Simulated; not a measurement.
# Cu2Eu2O4, PBE: a self-consistent calculation at fixed positions

Program: an electronic-structure code (development build), plane waves with its own PAW datasets. The cell is strained, with displaced atoms. It was generated, and needn't be a real material.

## Input

Lengths are in Å, energies in eV and positions fractional. Keys for the starting density, mixing and convergence are left out.

```yaml
crystal:
  lattice:
    - [5.250259, 3.03979, 0.001749]
    - [-1.753505, 3.045712, -0.0025]
    - [0.005039, -2.03209, 5.509187]
  atoms:
    - { symbol: Cu, position: [0.994206, 0.048433, 0.995374] }
    - { symbol: Cu, position: [0.54709, 0.52953, 0.036422] }
    - { symbol: Eu, position: [0.236678, 0.772362, 0.51226] }
    - { symbol: Eu, position: [0.753916, 0.250823, 0.4892] }
    - { symbol: O, position: [0.034101, 0.189953, 0.323361] }
    - { symbol: O, position: [0.554417, 0.644308, 0.342572] }
    - { symbol: O, position: [0.424499, 0.372243, 0.660305] }
    - { symbol: O, position: [0.909156, 0.84236, 0.667275] }
kpoints:
  mp_grid: { grid: [3, 5, 3], shift: [0.5, 0.5, 0.0] }
magnetization:
  spin_polarized: false
scf:
  occupations: { method: fermi_dirac }
  lower_state_search: "off"
hamiltonian:
  pseudopotentials: { kind: paw }
  xc: pbe
basis:
  ecutwfc: 420
```

## Result

- Free energy: -33045.8386 eV per cell, -4130.7298 eV per atom (its zero depends on the PAW datasets)
- Energy extrapolated to zero smearing: -33045.1796 eV per cell
- Valence electrons: 96
- k-points at the start of the run: 23
- Spin: not polarised

Electrons near each atom are the smooth valence density's integral over a sphere (radii in Å: Cu 1.40, Eu 1.40, O 0.95). The spheres may overlap, only waves up to 11 Å⁻¹ are summed, and the values aren't ionic charges.

| Atom | Electrons |
|---|---|
| Cu 1 | 19.06 |
| Cu 2 | 18.95 |
| Eu 3 | 15.10 |
| Eu 4 | 15.31 |
| O 5 | 5.79 |
| O 6 | 5.83 |
| O 7 | 5.71 |
| O 8 | 5.80 |

Long-wave Fourier components of the smooth valence density, as its integral over the cell times exp(-iG·r), in electrons:

| h k l | d, Å | Re | Im |
|---|---|---|---|
| 1 0 0 | 5.968 | 2.20 | 6.99 |
| 0 0 1 | 5.508 | -4.83 | -3.39 |
| 1 0 -1 | 4.468 | -2.47 | 1.12 |
| 1 0 1 | 3.727 | 3.27 | 7.83 |
| 0 1 -1 | 3.349 | 2.00 | -6.22 |
| 0 1 0 | 3.347 | -0.91 | -1.99 |
| 1 1 -1 | 2.994 | 22.0 | -6.62 |
| 1 -1 0 | 2.987 | 23.8 | 4.17 |
| 2 0 0 | 2.984 | 19.5 | -5.11 |
| 1 1 0 | 2.856 | 48.0 | -11.0 |
| 1 -1 1 | 2.853 | 45.5 | 2.65 |
| 2 0 -1 | 2.847 | 49.9 | -2.13 |
| 0 0 2 | 2.754 | 36.1 | -5.78 |
| 1 0 -2 | 2.692 | 2.90 | -2.75 |

This state isn't known to be the ground state.
